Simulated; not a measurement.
# Rb4Cu4O4, PBE +U: a self-consistent calculation at fixed positions

Program: an electronic-structure code (development build), plane waves with its own PAW datasets. The cell is strained, with displaced atoms. It was generated, and needn't be a real material.

## Input

Lengths are in Å, energies in eV and positions fractional. Keys for the starting density, mixing and convergence are left out.

```yaml
crystal:
  lattice:
    - [-0.002006, -0.013166, 5.946075]
    - [4.830511, -4.828214, 2.982219]
    - [4.742958, 4.738655, -2.98552]
  atoms:
    - { symbol: Rb, position: [0.247985, 0.186506, 0.18236] }
    - { symbol: Rb, position: [0.567865, 0.182403, 0.822052] }
    - { symbol: Rb, position: [0.250446, 0.821961, 0.821471] }
    - { symbol: Rb, position: [0.933434, 0.821818, 0.176739] }
    - { symbol: Cu, position: [0.89161, 0.200982, 0.486902] }
    - { symbol: Cu, position: [0.893714, 0.498223, 0.790665] }
    - { symbol: Cu, position: [0.604476, 0.792291, 0.500832] }
    - { symbol: Cu, position: [0.608609, 0.507325, 0.208113] }
    - { symbol: O, position: [0.743951, 0.182642, 0.176062] }
    - { symbol: O, position: [0.067683, 0.178921, 0.819014] }
    - { symbol: O, position: [0.740236, 0.818471, 0.812977] }
    - { symbol: O, position: [0.432696, 0.809697, 0.18083] }
kpoints:
  mp_grid: { grid: [4, 3, 3], shift: [0.0, 0.0, 0.0] }
magnetization:
  spin_polarized: true
scf:
  occupations: { method: fermi_dirac, width: 0.0212 }
hamiltonian:
  pseudopotentials: { kind: paw }
  xc: pbe
  hubbard: { projectors: atomic, sites: [{ species: Cu, l: d, u_eff: 6.5 }] }
basis:
  ecutwfc: 420
```

## Result

- Free energy: -41834.6347 eV per cell, -3486.2196 eV per atom (its zero depends on the PAW datasets)
- Energy extrapolated to zero smearing: -41834.6347 eV per cell
- Valence electrons: 136
- k-points at the start of the run: 19
- Spin: collinear, with every site's spin moment under 0.01 μB

Electrons near each atom are the smooth valence density's integral over a sphere (radii in Å: Rb 1.40, Cu 1.40, O 0.95). The spheres may overlap, only waves up to 11 Å⁻¹ are summed, and the values aren't ionic charges.

| Atom | Electrons |
|---|---|
| Rb 1 | 7.55 |
| Rb 2 | 7.57 |
| Rb 3 | 7.57 |
| Rb 4 | 7.56 |
| Cu 5 | 18.25 |
| Cu 6 | 18.21 |
| Cu 7 | 18.30 |
| Cu 8 | 18.27 |
| O 9 | 5.52 |
| O 10 | 5.50 |
| O 11 | 5.51 |
| O 12 | 5.52 |

Long-wave Fourier components of the smooth valence density, as the integral over the cell of the density times exp(-iG·r), in electrons:

| h k l | d, Å | Re | Im |
|---|---|---|---|
| 0 1 0 | 6.826 | -3.49 | 0.74 |
| 0 0 1 | 6.699 | -3.76 | -1.19 |
| 1 1 -1 | 5.058 | 0.68 | 40.0 |
| 1 0 -1 | 5.053 | -0.66 | -39.1 |
| 1 1 0 | 5.049 | 0.41 | -41.0 |
| 1 0 0 | 5.038 | -0.58 | 41.5 |
| 0 1 1 | 4.786 | -10.4 | -0.17 |
| 0 1 -1 | 4.776 | -9.27 | -0.39 |
| 1 2 -1 | 3.494 | -2.09 | 12.2 |
| 1 2 0 | 3.493 | 3.47 | -8.02 |
| 1 -1 -1 | 3.488 | -1.83 | -9.78 |
| 1 -1 0 | 3.481 | 0.64 | 10.3 |
| 1 0 -2 | 3.461 | 0.40 | -11.2 |
| 1 1 -2 | 3.460 | -0.21 | 9.55 |

This state isn't known to be the ground state.
